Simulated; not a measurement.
# Pb2Co3S2, revPBE +U: a self-consistent calculation at fixed positions

Program: an electronic-structure code (development build), plane waves with its own PAW datasets. The cell is a known structure type with other elements put in, then strained and with its atoms displaced. It was generated, and needn't be a real material.

## Input

Lengths are in Å, energies in eV and positions fractional. Keys for the starting density, mixing and convergence are left out.

```yaml
crystal:
  lattice:
    - [-0.011423, -3.244444, 4.666187]
    - [2.773719, -1.623527, -4.602575]
    - [3.079122, 1.599307, 4.571334]
  atoms:
    - { symbol: Pb, position: [0.995649, 0.988634, 0.977562], spin: 0.0 }
    - { symbol: Co, position: [0.000893, 0.477575, 0.505158], spin: 3.0 }
    - { symbol: Co, position: [0.501732, 0.007901, 0.506714], spin: 3.0 }
    - { symbol: Co, position: [0.015223, 0.005063, 0.499243], spin: 3.0 }
    - { symbol: S, position: [0.730777, 0.281017, 0.841543], spin: 0.0 }
    - { symbol: S, position: [0.291638, 0.725166, 0.171462], spin: 0.0 }
    - { symbol: Pb, position: [0.491548, 0.486282, 0.504817], spin: 0.0 }
kpoints:
  mp_grid: { grid: [4, 4, 4], shift: [0.0, 0.0, 0.5] }
magnetization:
  spin_polarized: true
scf:
  occupations: { method: gaussian, width: 0.27 }
hamiltonian:
  pseudopotentials: { kind: paw }
  xc: revpbe
  hubbard:
    projectors: atomic
    sites: [{ species: Co, l: d, u: 2.78, j: 0.75 }]
    double_counting: amf
basis:
  ecutwfc: 420
```

## Result

- Free energy: -41034.3033 eV per cell, -5862.0433 eV per atom (its zero depends on the PAW datasets)
- Energy extrapolated to zero smearing: -41034.2644 eV per cell
- Valence electrons: 91
- k-points at the start of the run: 32
- Spin: collinear
- Total spin moment of the cell: about 3.3 μB

Electrons near each atom are the smooth valence density's integral over a sphere (radii in Å: Pb 1.40, Co 1.39, S 1.32). The spheres may overlap, only waves up to 11 Å⁻¹ are summed, and the values aren't ionic charges. The spin moments are the program's own, from other spheres that don't overlap.

| Atom | Electrons | Spin moment, μB |
|---|---|---|
| Pb 1 | 11.94 | 0.01 |
| Co 2 | 16.74 | 1.13 |
| Co 3 | 16.64 | 1.18 |
| Co 4 | 16.62 | 1.23 |
| S 5 | 5.46 | -0.05 |
| S 6 | 5.41 | -0.05 |
| Pb 7 | 12.04 | -0.06 |

Long-wave Fourier components of the smooth valence density, as its integral over the cell times exp(-iG·r), in electrons:

| h k l | d, Å | Re | Im |
|---|---|---|---|
| 0 0 1 | 4.776 | -40.4 | 2.65 |
| 0 1 0 | 4.624 | 13.4 | -3.41 |
| 1 -1 1 | 4.613 | 13.1 | -0.02 |
| 1 0 0 | 4.608 | 13.1 | -1.50 |
| 1 -1 0 | 4.085 | -2.08 | 0.24 |
| 1 0 1 | 4.068 | -2.32 | 3.70 |
| 0 1 -1 | 3.942 | -2.55 | 3.36 |
| 0 1 1 | 2.925 | 5.74 | 4.55 |
| 1 0 -1 | 2.869 | 5.58 | 0.98 |
| 1 -1 2 | 2.866 | 5.64 | 2.96 |
| 2 -1 1 | 2.842 | 6.29 | -0.15 |
| 1 -2 1 | 2.805 | 6.76 | 3.58 |
| 1 1 0 | 2.797 | 6.09 | -1.25 |
| 1 -1 -1 | 2.495 | 8.20 | -0.65 |

This state isn't known to be the ground state.
